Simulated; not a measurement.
# Cu4Al4O8, PBE +U: a self-consistent calculation at fixed positions

Program: an electronic-structure code (development build), plane waves with its own PAW datasets. The cell is strained, with displaced atoms. It was generated, and needn't be a real material.

## Input

Lengths are in Å, energies in eV and positions fractional. Keys for the starting density, mixing and convergence are left out.

```yaml
crystal:
  lattice:
    - [4.226729, 2.515215, 0.000373]
    - [-1.383419, 2.471064, -0.053319]
    - [0.10608, -0.182032, 11.618109]
  atoms:
    - { symbol: Cu, position: [0.166178, 0.518408, 0.248105] }
    - { symbol: Cu, position: [0.667333, 0.001585, 0.25034] }
    - { symbol: Cu, position: [0.332125, 0.995266, 0.749005] }
    - { symbol: Cu, position: [0.829322, 0.502868, 0.747358] }
    - { symbol: Al, position: [0.999608, 0.003123, 0.001774] }
    - { symbol: Al, position: [0.49804, 0.498184, 0.999166] }
    - { symbol: Al, position: [0.002675, 0.007614, 0.500352] }
    - { symbol: Al, position: [0.495791, 0.503297, 0.500695] }
    - { symbol: O, position: [0.16457, 0.501557, 0.08715] }
    - { symbol: O, position: [0.669882, 0.005932, 0.087015] }
    - { symbol: O, position: [0.334235, 0.004633, 0.584882] }
    - { symbol: O, position: [0.83642, 0.488832, 0.584384] }
    - { symbol: O, position: [0.165662, 0.496259, 0.419035] }
    - { symbol: O, position: [0.670444, 0.994429, 0.411702] }
    - { symbol: O, position: [0.332473, 0.007474, 0.914557] }
    - { symbol: O, position: [0.835777, 0.499237, 0.918815] }
kpoints:
  mp_grid: { grid: [4, 6, 2], shift: [0.5, 0.0, 0.5] }
magnetization:
  spin_polarized: true
scf:
  occupations: { method: gaussian, width: 0.0252 }
hamiltonian:
  pseudopotentials: { kind: paw }
  xc: pbe
  hubbard:
    projectors: all-electron-ortho-atomic
    sites: [{ species: Cu, l: d, u_eff: 3.11 }]
basis:
  ecutwfc: 420
```

## Result

- Free energy: -33201.1566 eV per cell, -2075.0723 eV per atom (its zero depends on the PAW datasets)
- Energy extrapolated to zero smearing: -33201.1566 eV per cell
- Valence electrons: 136
- k-points at the start of the run: 24
- Spin: collinear, with every site's spin moment under 0.01 μB

Electrons near each atom are the smooth valence density's integral over a sphere (radii in Å: Cu 1.40, Al 1.40, O 0.95). The spheres may overlap, only waves up to 11 Å⁻¹ are summed, and the values aren't ionic charges.

| Atom | Electrons |
|---|---|
| Cu 1 | 18.71 |
| Cu 2 | 18.83 |
| Cu 3 | 18.73 |
| Cu 4 | 18.66 |
| Al 5 | 3.96 |
| Al 6 | 3.80 |
| Al 7 | 4.08 |
| Al 8 | 3.87 |
| O 9 | 5.86 |
| O 10 | 5.84 |
| O 11 | 5.86 |
| O 12 | 5.85 |
| O 13 | 5.87 |
| O 14 | 5.83 |
| O 15 | 5.84 |
| O 16 | 5.85 |

Long-wave Fourier components of the smooth valence density, as the integral over the cell of the density times exp(-iG·r), in electrons:

| h k l | d, Å | Re | Im |
|---|---|---|---|
| 0 0 1 | 11.612 | -0.28 | -0.26 |
| 0 0 2 | 5.806 | -40.9 | -1.45 |
| 1 0 0 | 4.917 | 0.32 | 0.22 |
| 1 0 1 | 4.529 | 0.40 | -0.56 |
| 1 0 -1 | 4.526 | -0.31 | 0.28 |
| 0 0 3 | 3.871 | 0.41 | 0.05 |
| 1 0 2 | 3.754 | 0.53 | -0.89 |
| 1 0 -2 | 3.751 | 0.87 | 0.23 |
| 1 0 3 | 3.043 | 0.00 | 1.98 |
| 1 0 -3 | 3.040 | -0.52 | 1.63 |
| 0 0 4 | 2.903 | 40.4 | 2.28 |
| 0 1 0 | 2.829 | 0.06 | 1.40 |
| 0 1 -1 | 2.773 | -1.11 | 0.19 |
| 0 1 1 | 2.726 | 1.09 | -0.09 |

This state isn't known to be the ground state.
